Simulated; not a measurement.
# Ce4Ni4Pb2, a composed functional: a self-consistent calculation at fixed positions

Program: an electronic-structure code (development build), plane waves with its own PAW datasets. The cell is a known structure type with other elements put in, at an estimated volume. It was generated, and needn't be a real material.

## Input

Lengths are in Å, energies in eV and positions fractional. Keys for the starting density, mixing and convergence are left out.

```yaml
crystal:
  lattice:
    - [7.808399, 0.0, 0.0]
    - [0.0, 7.808399, 0.0]
    - [0.0, 0.0, 3.816455]
  atoms:
    - { symbol: Ce, position: [0.1773, 0.6773, 0.5] }
    - { symbol: Ce, position: [0.3227, 0.1773, 0.5] }
    - { symbol: Ce, position: [0.8227, 0.3227, 0.5] }
    - { symbol: Ce, position: [0.6773, 0.8227, 0.5] }
    - { symbol: Ni, position: [0.376, 0.876, 0.0] }
    - { symbol: Ni, position: [0.124, 0.376, 0.0] }
    - { symbol: Ni, position: [0.624, 0.124, 0.0] }
    - { symbol: Ni, position: [0.876, 0.624, 0.0] }
    - { symbol: Pb, position: [0.0, 0.0, 0.0] }
    - { symbol: Pb, position: [0.5, 0.5, 0.0] }
kpoints:
  mp_grid: { grid: [3, 3, 5], shift: [0.0, 0.0, 0.5] }
magnetization:
  spin_polarized: false
scf:
  occupations: { method: gaussian, width: 0.1091 }
  lower_state_search: "off"
hamiltonian:
  pseudopotentials: { kind: paw }
  xc: { exchange: rpw86, correlation: none }
basis:
  ecutwfc: 420
```

## Result

- Free energy: -73217.0030 eV per cell, -7321.7003 eV per atom (its zero depends on the PAW datasets)
- Energy extrapolated to zero smearing: -73216.9520 eV per cell
- Valence electrons: 148
- k-points at the start of the run: 9
- Spin: not polarised

Electrons near each atom are the smooth valence density's integral over a sphere (radii in Å: Ce 1.40, Ni 1.38, Pb 1.40). The spheres may overlap, only waves up to 11 Å⁻¹ are summed, and the values aren't ionic charges.

| Atom | Electrons |
|---|---|
| Ce 1 | 9.33 |
| Ce 2 | 9.33 |
| Ce 3 | 9.33 |
| Ce 4 | 9.33 |
| Ni 5 | 17.55 |
| Ni 6 | 17.55 |
| Ni 7 | 17.55 |
| Ni 8 | 17.55 |
| Pb 9 | 12.15 |
| Pb 10 | 12.15 |

Long-wave Fourier components of the smooth valence density, as the integral over the cell of the density times exp(-iG·r), in electrons:

| h k l | d, Å | Re | Im |
|---|---|---|---|
| 1 1 0 | 5.521 | -17.5 | 0.00 |
| 1 -1 0 | 5.521 | -17.5 | 0.00 |
| 0 2 0 | 3.904 | 3.67 | 0.00 |
| 2 0 0 | 3.904 | 3.67 | 0.00 |
| 0 0 1 | 3.817 | 53.4 | 0.00 |
| 1 2 0 | 3.492 | 24.8 | 0.00 |
| 1 -2 0 | 3.492 | -24.8 | 0.00 |
| 2 1 0 | 3.492 | -24.8 | 0.00 |
| 2 -1 0 | 3.492 | 24.8 | 0.00 |
| 1 1 1 | 3.139 | -8.73 | 0.00 |
| 1 1 -1 | 3.139 | -8.73 | 0.00 |
| 1 -1 1 | 3.139 | -8.73 | 0.00 |
| 1 -1 -1 | 3.139 | -8.73 | 0.00 |
| 2 2 0 | 2.761 | 19.6 | 0.00 |

This state isn't known to be the ground state. Spin polarisation was switched off, and a magnetic state may lie much lower.
